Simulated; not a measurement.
# Se2PrRb, PBE: a self-consistent calculation at fixed positions

Program: an electronic-structure code (development build), plane waves with its own PAW datasets. The cell is strained, with displaced atoms. It was generated, and needn't be a real material.

## Input

Lengths are in Å, energies in eV and positions fractional. Keys for the starting density, mixing and convergence are left out.

```yaml
crystal:
  lattice:
    - [4.173423, -0.002655, -0.020481]
    - [-2.089011, 3.658442, 0.056449]
    - [-2.124583, 1.317028, 7.721668]
  atoms:
    - { symbol: Se, position: [0.266168, 0.800122, 0.707334] }
    - { symbol: Se, position: [0.761636, 0.240879, 0.310307] }
    - { symbol: Pr, position: [0.479946, 0.487129, 0.511236] }
    - { symbol: Rb, position: [0.994566, 0.023302, 0.999855] }
kpoints:
  mp_grid: { grid: [5, 5, 3], shift: [0.5, 0.5, 0.5] }
magnetization:
  spin_polarized: false
scf:
  occupations: { method: fermi_dirac }
  lower_state_search: "off"
hamiltonian:
  pseudopotentials: { kind: paw }
  xc: pbe
basis:
  ecutwfc: 420
```

## Result

- Free energy: -21145.9823 eV per cell, -5286.4956 eV per atom (its zero depends on the PAW datasets)
- Energy extrapolated to zero smearing: -21145.7357 eV per cell
- Valence electrons: 54
- k-points at the start of the run: 38
- Spin: not polarised

Electrons near each atom are the smooth valence density's integral over a sphere (radii in Å: Se 1.40, Pr 1.40, Rb 1.40). The spheres may overlap, only waves up to 11 Å⁻¹ are summed, and the values aren't ionic charges.

| Atom | Electrons |
|---|---|
| Se 1 | 15.20 |
| Se 2 | 15.16 |
| Pr 3 | 10.48 |
| Rb 4 | 7.47 |

Long-wave Fourier components of the smooth valence density, as its integral over the cell times exp(-iG·r), in electrons:

| h k l | d, Å | Re | Im |
|---|---|---|---|
| 0 0 1 | 7.694 | -13.0 | 1.31 |
| 0 0 2 | 3.847 | -7.18 | 1.18 |
| 0 1 0 | 3.597 | 2.61 | -1.90 |
| 1 -1 -1 | 3.594 | 1.79 | 0.47 |
| 1 0 0 | 3.581 | -2.14 | -0.69 |
| 0 1 1 | 3.511 | -11.7 | 3.73 |
| 1 0 -1 | 3.453 | -11.0 | 2.21 |
| 1 -1 0 | 3.439 | -11.9 | 0.21 |
| 1 -1 -2 | 3.100 | 29.7 | 4.89 |
| 1 0 1 | 3.074 | 31.1 | -2.56 |
| 0 1 -1 | 3.054 | 29.2 | -1.18 |
| 0 1 2 | 2.902 | 7.84 | -2.54 |
| 1 0 -2 | 2.844 | 11.8 | -0.96 |
| 1 -1 1 | 2.823 | 8.61 | 0.68 |

This state isn't known to be the ground state.
